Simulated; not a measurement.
# O6Sr2B2Ca, r2SCAN: a self-consistent calculation at fixed positions

Program: an electronic-structure code (development build), plane waves with its own PAW datasets. The cell is a known structure type with other elements put in, then strained and with its atoms displaced. It was generated, and needn't be a real material.

## Input

Lengths are in Å, energies in eV and positions fractional. Keys for the starting density, mixing and convergence are left out.

```yaml
crystal:
  lattice:
    - [-0.004752, 5.413648, 0.092979]
    - [4.784608, -2.711039, -0.015595]
    - [-1.590717, 2.609228, -5.661789]
  atoms:
    - { symbol: O, position: [0.2847, 0.395693, 0.814408] }
    - { symbol: O, position: [0.722944, 0.602082, 0.185741] }
    - { symbol: Sr, position: [0.225464, 0.74778, 0.303362] }
    - { symbol: Sr, position: [0.787648, 0.26699, 0.693838] }
    - { symbol: O, position: [0.30902, 0.785921, 0.725078] }
    - { symbol: O, position: [0.272393, 0.250383, 0.280378] }
    - { symbol: O, position: [0.718609, 0.253766, 0.276389] }
    - { symbol: O, position: [0.744776, 0.76204, 0.724685] }
    - { symbol: B, position: [0.429609, 0.61948, 0.747796] }
    - { symbol: B, position: [0.556267, 0.383934, 0.252491] }
    - { symbol: Ca, position: [0.013273, 0.012411, 0.006199] }
kpoints:
  mp_grid: { grid: [4, 4, 3], shift: [0.5, 0.5, 0.5] }
magnetization:
  spin_polarized: false
scf:
  occupations: { method: fermi_dirac, width: 0.0901 }
  lower_state_search: "off"
hamiltonian:
  pseudopotentials: { kind: paw }
  xc: r2scan
basis:
  ecutwfc: 500
```

## Result

- Free energy: -12673.2579 eV per cell, -1152.1144 eV per atom (its zero depends on the PAW datasets)
- Energy extrapolated to zero smearing: -12673.2579 eV per cell
- Valence electrons: 72
- k-points at the start of the run: 24
- Spin: not polarised

Electrons near each atom are the smooth valence density's integral over a sphere (radii in Å: O 0.95, Sr 1.40, B 1.15, Ca 1.40). The spheres may overlap, only waves up to 11 Å⁻¹ are summed, and the values aren't ionic charges.

| Atom | Electrons |
|---|---|
| O 1 | 6.01 |
| O 2 | 6.04 |
| Sr 3 | 7.95 |
| Sr 4 | 7.96 |
| O 5 | 5.85 |
| O 6 | 5.97 |
| O 7 | 5.83 |
| O 8 | 5.82 |
| B 9 | 5.53 |
| B 10 | 6.18 |
| Ca 11 | 8.65 |

Long-wave Fourier components of the smooth valence density, as its integral over the cell times exp(-iG·r), in electrons:

| h k l | d, Å | Re | Im |
|---|---|---|---|
| 0 0 1 | 5.695 | 3.57 | -0.32 |
| 0 1 0 | 4.599 | -3.47 | -0.71 |
| 1 0 0 | 4.576 | 0.45 | -0.40 |
| 1 -1 1 | 4.512 | -0.13 | -0.22 |
| 0 1 -1 | 4.183 | 9.35 | -1.22 |
| 1 -1 0 | 4.176 | 4.09 | -0.83 |
| 1 0 1 | 4.066 | 5.11 | -0.82 |
| 1 0 -1 | 3.216 | 5.18 | -0.21 |
| 0 1 1 | 3.177 | -2.92 | 0.76 |
| 1 -1 2 | 3.123 | 4.70 | 0.60 |
| 0 0 2 | 2.848 | -26.5 | -0.19 |
| 1 -1 -1 | 2.803 | 21.7 | 0.20 |
| 0 1 -2 | 2.788 | 6.71 | 0.08 |
| 1 -2 1 | 2.749 | 11.9 | -0.41 |

This state isn't known to be the ground state.
